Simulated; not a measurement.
# Sb8As4S7, PBE: a self-consistent calculation at fixed positions

Program: an electronic-structure code (development build), plane waves with its own PAW datasets. The cell is a crystal's, with a point defect. It was generated, and needn't be a real material.

## Input

Lengths are in Å, energies in eV and positions fractional. Keys for the starting density, mixing and convergence are left out.

```yaml
crystal:
  lattice:
    - [0.062544, 8.069996, 0.000889]
    - [5.387468, -1.975042, -0.008893]
    - [-0.044819, -2.01914, -11.248604]
  atoms:
    - { symbol: Sb, position: [0.871359, 0.725188, 0.817196] }
    - { symbol: Sb, position: [0.399098, 0.733202, 0.832642] }
    - { symbol: Sb, position: [0.623942, 0.257784, 0.188351] }
    - { symbol: Sb, position: [0.066766, 0.254665, 0.157509] }
    - { symbol: Sb, position: [0.675281, 0.193314, 0.597487] }
    - { symbol: Sb, position: [0.154349, 0.199686, 0.606301] }
    - { symbol: Sb, position: [0.797108, 0.750513, 0.357849] }
    - { symbol: Sb, position: [0.303395, 0.760262, 0.415375] }
    - { symbol: As, position: [0.180992, 0.783022, 0.996552] }
    - { symbol: As, position: [0.628345, 0.679438, 0.994588] }
    - { symbol: As, position: [0.302592, 0.224893, 0.03879] }
    - { symbol: As, position: [0.817881, 0.195205, 0.015605] }
    - { symbol: S, position: [0.506159, 0.203741, 0.787585] }
    - { symbol: S, position: [0.499154, 0.871267, 0.231159] }
    - { symbol: S, position: [0.028925, 0.823432, 0.226382] }
    - { symbol: S, position: [0.615981, 0.790836, 0.617977] }
    - { symbol: S, position: [0.078837, 0.800758, 0.598906] }
    - { symbol: S, position: [0.857197, 0.240458, 0.403411] }
    - { symbol: S, position: [0.438459, 0.162706, 0.410539] }
kpoints:
  mp_grid: { grid: [3, 4, 2], shift: [0.5, 0.5, 0.0] }
magnetization:
  spin_polarized: false
scf:
  occupations: { method: cold, width: 0.0711 }
  lower_state_search: "off"
hamiltonian:
  pseudopotentials: { kind: paw }
  xc: pbe
basis:
  ecutwfc: 420
```

## Result

- Free energy: -77610.3820 eV per cell, -4084.7569 eV per atom (its zero depends on the PAW datasets)
- Energy extrapolated to zero smearing: -77610.3820 eV per cell
- Valence electrons: 222
- k-points at the start of the run: 12
- Spin: not polarised

Electrons near each atom are the smooth valence density's integral over a sphere (radii in Å: Sb 1.40, As 1.40, S 1.32). The spheres may overlap, only waves up to 11 Å⁻¹ are summed, and the values aren't ionic charges.

| Atom | Electrons |
|---|---|
| Sb 1 | 12.84 |
| Sb 2 | 13.04 |
| Sb 3 | 13.25 |
| Sb 4 | 13.31 |
| Sb 5 | 13.14 |
| Sb 6 | 13.08 |
| Sb 7 | 12.85 |
| Sb 8 | 13.07 |
| As 9 | 13.91 |
| As 10 | 13.91 |
| As 11 | 14.04 |
| As 12 | 14.08 |
| S 13 | 5.17 |
| S 14 | 5.48 |
| S 15 | 5.29 |
| S 16 | 5.43 |
| S 17 | 5.42 |
| S 18 | 5.21 |
| S 19 | 5.50 |

Long-wave Fourier components of the smooth valence density, as its integral over the cell times exp(-iG·r), in electrons:

| h k l | d, Å | Re | Im |
|---|---|---|---|
| 0 0 1 | 11.248 | 24.1 | -9.91 |
| 1 0 0 | 7.492 | -6.58 | 6.04 |
| 1 0 -1 | 6.780 | -3.93 | 3.03 |
| 1 0 1 | 5.804 | 1.76 | -7.96 |
| 0 0 2 | 5.624 | 25.0 | -8.98 |
| 0 1 0 | 5.403 | 20.2 | 3.82 |
| 1 -1 0 | 5.296 | -5.00 | -3.17 |
| 1 -1 -1 | 5.024 | 8.41 | -2.36 |
| 1 0 -2 | 4.909 | 4.97 | -2.75 |
| 0 1 -1 | 4.872 | 8.30 | 2.30 |
| 0 1 1 | 4.868 | -25.3 | -2.10 |
| 1 -1 1 | 4.589 | 8.36 | 5.78 |
| 1 0 2 | 4.175 | -3.70 | -22.5 |
| 1 -1 -2 | 4.103 | -7.97 | 12.4 |

This state isn't known to be the ground state.
